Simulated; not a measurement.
# Si2LuPt2, HSE06 with spin-orbit coupling: a self-consistent calculation at fixed positions

Program: an electronic-structure code (development build), plane waves with its own PAW datasets. The cell matches entry 1538219 of the Crystallography Open Database, at 1.039 times its volume per atom.

## Input

Lengths are in Å, energies in eV and positions fractional. Keys for the starting density, mixing and convergence are left out.

```yaml
crystal:
  lattice:
    - [0.0, 4.147908, 0.0]
    - [4.147908, 0.0, 0.0]
    - [2.073954, 2.073954, -5.033309]
  atoms:
    - { symbol: Si, position: [0.37, 0.37, 0.26] }
    - { symbol: Si, position: [0.63, 0.63, 0.74] }
    - { symbol: Lu, position: [0.0, 0.0, 0.0] }
    - { symbol: Pt, position: [0.75, 0.25, 0.5] }
    - { symbol: Pt, position: [0.25, 0.75, 0.5] }
kpoints:
  mp_grid: { grid: [3, 3, 2], shift: [0, 0, 0] }
magnetization:
  noncollinear: true
  spin_orbit: true
scf:
  occupations: { method: fermi_dirac, width: 0.0115 }
hamiltonian:
  pseudopotentials: { kind: paw_fr }
  xc: hse06
basis:
  ecutwfc: 420
```

## Result

The hybrid ran on the mesh above. Its free energy and density were then corrected to a 5×5×4 mesh, by adding the change that a PBE run showed between the two meshes.

- Free energy: -41084.9085 eV per cell, -8216.9817 eV per atom (its zero depends on the PAW datasets)
- Valence electrons: 69
- k-points at the start of the run: 8
- Spin: spinor wavefunctions, with every site's spin moment under 0.01 μB

Electrons near each atom are the smooth valence density's integral over a sphere (radii in Å: Si 1.40, Lu 1.40, Pt 1.40). The spheres may overlap, only waves up to 11 Å⁻¹ are summed, and the values aren't ionic charges.

| Atom | Electrons |
|---|---|
| Si 1 | 3.85 |
| Si 2 | 3.85 |
| Lu 3 | 22.70 |
| Pt 4 | 17.37 |
| Pt 5 | 17.37 |

Long-wave Fourier components of the smooth valence density, as its integral over the cell times exp(-iG·r), in electrons:

| h k l | d, Å | Re | Im |
|---|---|---|---|
| 0 0 1 | 5.033 | -8.77 | 0.00 |
| 0 1 0 | 3.835 | 16.8 | 0.00 |
| 0 1 1 | 3.835 | 16.8 | 0.00 |
| 1 0 0 | 3.835 | 16.8 | 0.00 |
| 1 0 1 | 3.835 | 16.8 | 0.00 |
| 1 1 1 | 2.933 | -2.51 | 0.00 |
| 1 -1 0 | 2.933 | -2.50 | 0.00 |
| 0 1 2 | 2.609 | 16.6 | 0.00 |
| 0 1 -1 | 2.609 | 16.6 | 0.00 |
| 1 0 2 | 2.609 | 16.6 | 0.00 |
| 1 0 -1 | 2.609 | 16.6 | 0.00 |
| 1 1 0 | 2.534 | 33.4 | 0.00 |
| 1 1 2 | 2.534 | 33.4 | 0.00 |
| 1 -1 1 | 2.534 | 33.4 | 0.00 |

This state isn't known to be the ground state.
